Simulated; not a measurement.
# N8Si6, r2SCAN: a self-consistent calculation at fixed positions

Program: an electronic-structure code (development build), plane waves with its own PAW datasets. The cell is strained, with displaced atoms. It was generated, and needn't be a real material.

## Input

Lengths are in Å, energies in eV and positions fractional. Keys for the starting density, mixing and convergence are left out.

```yaml
crystal:
  lattice:
    - [4.018858, 6.730724, -0.155182]
    - [-3.807688, 6.608804, -0.000585]
    - [-0.059111, -0.034386, 2.972711]
  atoms:
    - { symbol: "N", position: [0.337388, 0.333983, 0.276909] }
    - { symbol: "N", position: [0.671706, 0.663146, 0.75269] }
    - { symbol: "N", position: [0.331478, 0.701134, 0.256729] }
    - { symbol: "N", position: [0.299074, 0.027767, 0.761531] }
    - { symbol: "N", position: [0.974618, 0.323151, 0.261564] }
    - { symbol: "N", position: [0.665711, 0.308431, 0.742245] }
    - { symbol: "N", position: [0.707673, 0.98167, 0.24822] }
    - { symbol: "N", position: [0.043116, 0.662908, 0.734918] }
    - { symbol: Si, position: [0.177858, 0.584808, 0.228191] }
    - { symbol: Si, position: [0.418283, 0.755582, 0.705983] }
    - { symbol: Si, position: [0.232653, 0.174406, 0.248444] }
    - { symbol: Si, position: [0.820883, 0.405926, 0.754317] }
    - { symbol: Si, position: [0.59841, 0.231272, 0.232744] }
    - { symbol: Si, position: [0.765452, 0.832938, 0.718883] }
kpoints:
  mp_grid: { grid: [3, 3, 6], shift: [0.5, 0.0, 0.5] }
magnetization:
  spin_polarized: false
scf:
  occupations: { method: cold, width: 0.0983 }
  lower_state_search: "off"
hamiltonian:
  pseudopotentials: { kind: paw }
  xc: r2scan
basis:
  ecutwfc: 500
```

## Result

- Free energy: -6929.0319 eV per cell, -494.9309 eV per atom (its zero depends on the PAW datasets)
- Energy extrapolated to zero smearing: -6929.0319 eV per cell
- Valence electrons: 64
- k-points at the start of the run: 27
- Spin: not polarised

Electrons near each atom are the smooth valence density's integral over a sphere (radii in Å: N 1.02, Si 1.40). The spheres may overlap, only waves up to 11 Å⁻¹ are summed, and the values aren't ionic charges.

| Atom | Electrons |
|---|---|
| N 1 | 5.33 |
| N 2 | 5.33 |
| N 3 | 5.31 |
| N 4 | 5.24 |
| N 5 | 5.22 |
| N 6 | 5.35 |
| N 7 | 5.35 |
| N 8 | 5.23 |
| Si 9 | 5.46 |
| Si 10 | 5.32 |
| Si 11 | 5.20 |
| Si 12 | 5.32 |
| Si 13 | 5.45 |
| Si 14 | 4.86 |

Long-wave Fourier components of the smooth valence density, as its integral over the cell times exp(-iG·r), in electrons:

| h k l | d, Å | Re | Im |
|---|---|---|---|
| 1 0 0 | 6.837 | -4.62 | -0.21 |
| 1 1 0 | 6.666 | -3.34 | 0.17 |
| 0 1 0 | 6.656 | -4.85 | -0.62 |
| 2 1 0 | 3.916 | -5.65 | 0.46 |
| 1 -1 0 | 3.910 | -5.36 | 0.32 |
| 1 2 0 | 3.814 | -4.97 | 0.24 |
| 2 0 0 | 3.418 | -10.3 | -0.46 |
| 2 2 0 | 3.333 | -10.9 | 0.34 |
| 0 2 0 | 3.328 | -8.89 | -0.61 |
| 0 0 1 | 2.970 | -1.36 | -0.02 |
| 1 0 -1 | 2.771 | 5.63 | 0.43 |
| 1 1 -1 | 2.736 | -5.98 | -0.29 |
| 0 1 1 | 2.735 | -5.22 | -0.52 |
| 1 1 1 | 2.691 | 5.77 | -0.83 |

This state isn't known to be the ground state.
